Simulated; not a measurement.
# BBr2C2, a composed functional: a self-consistent calculation at fixed positions

Program: an electronic-structure code (development build), plane waves with its own PAW datasets. The cell is a known structure type with other elements put in, at an estimated volume. It was generated, and needn't be a real material.

## Input

Lengths are in Å, energies in eV and positions fractional. Keys for the starting density, mixing and convergence are left out.

```yaml
crystal:
  lattice:
    - [0.0, 3.714036, 0.0]
    - [3.714036, 0.0, 0.0]
    - [1.857018, 1.857018, -5.95989]
  atoms:
    - { symbol: B, position: [0.0, 0.0, 0.0] }
    - { symbol: Br, position: [0.34759, 0.34759, 0.30482] }
    - { symbol: Br, position: [0.65241, 0.65241, 0.69518] }
    - { symbol: C, position: [0.13816, 0.13816, 0.72368] }
    - { symbol: C, position: [0.86184, 0.86184, 0.27632] }
kpoints:
  mp_grid: { grid: [5, 5, 3], shift: [0.0, 0.0, 0.5] }
magnetization:
  spin_polarized: false
scf:
  occupations: { method: fermi_dirac }
  lower_state_search: "off"
hamiltonian:
  pseudopotentials: { kind: paw }
  xc: { exchange: r2scan, correlation: pbe }
basis:
  ecutwfc: 500
```

## Result

- Free energy: -6233.2134 eV per cell, -1246.6427 eV per atom (its zero depends on the PAW datasets)
- Energy extrapolated to zero smearing: -6233.1522 eV per cell
- Valence electrons: 25
- k-points at the start of the run: 24
- Spin: not polarised

Electrons near each atom are the smooth valence density's integral over a sphere (radii in Å: B 1.15, Br 1.40, C 1.06). The spheres may overlap, only waves up to 11 Å⁻¹ are summed, and the values aren't ionic charges.

| Atom | Electrons |
|---|---|
| B 1 | 2.75 |
| Br 2 | 5.92 |
| Br 3 | 5.92 |
| C 4 | 3.35 |
| C 5 | 3.35 |

Long-wave Fourier components of the smooth valence density, as its integral over the cell times exp(-iG·r), in electrons:

| h k l | d, Å | Re | Im |
|---|---|---|---|
| 0 0 1 | 5.960 | -2.55 | 0.00 |
| 0 1 0 | 3.546 | 0.69 | 0.00 |
| 0 1 1 | 3.546 | 0.70 | 0.00 |
| 1 0 0 | 3.546 | 0.69 | 0.00 |
| 1 0 1 | 3.546 | 0.70 | 0.00 |
| 0 0 2 | 2.980 | -7.15 | 0.00 |
| 0 1 2 | 2.713 | 1.94 | 0.00 |
| 0 1 -1 | 2.713 | 1.95 | 0.00 |
| 1 0 2 | 2.713 | 1.94 | 0.00 |
| 1 0 -1 | 2.713 | 1.95 | 0.00 |
| 1 1 1 | 2.626 | 9.02 | 0.00 |
| 1 -1 0 | 2.626 | 9.01 | 0.00 |
| 1 1 0 | 2.403 | -0.82 | 0.00 |
| 1 1 2 | 2.403 | -0.82 | 0.00 |

This state isn't known to be the ground state.
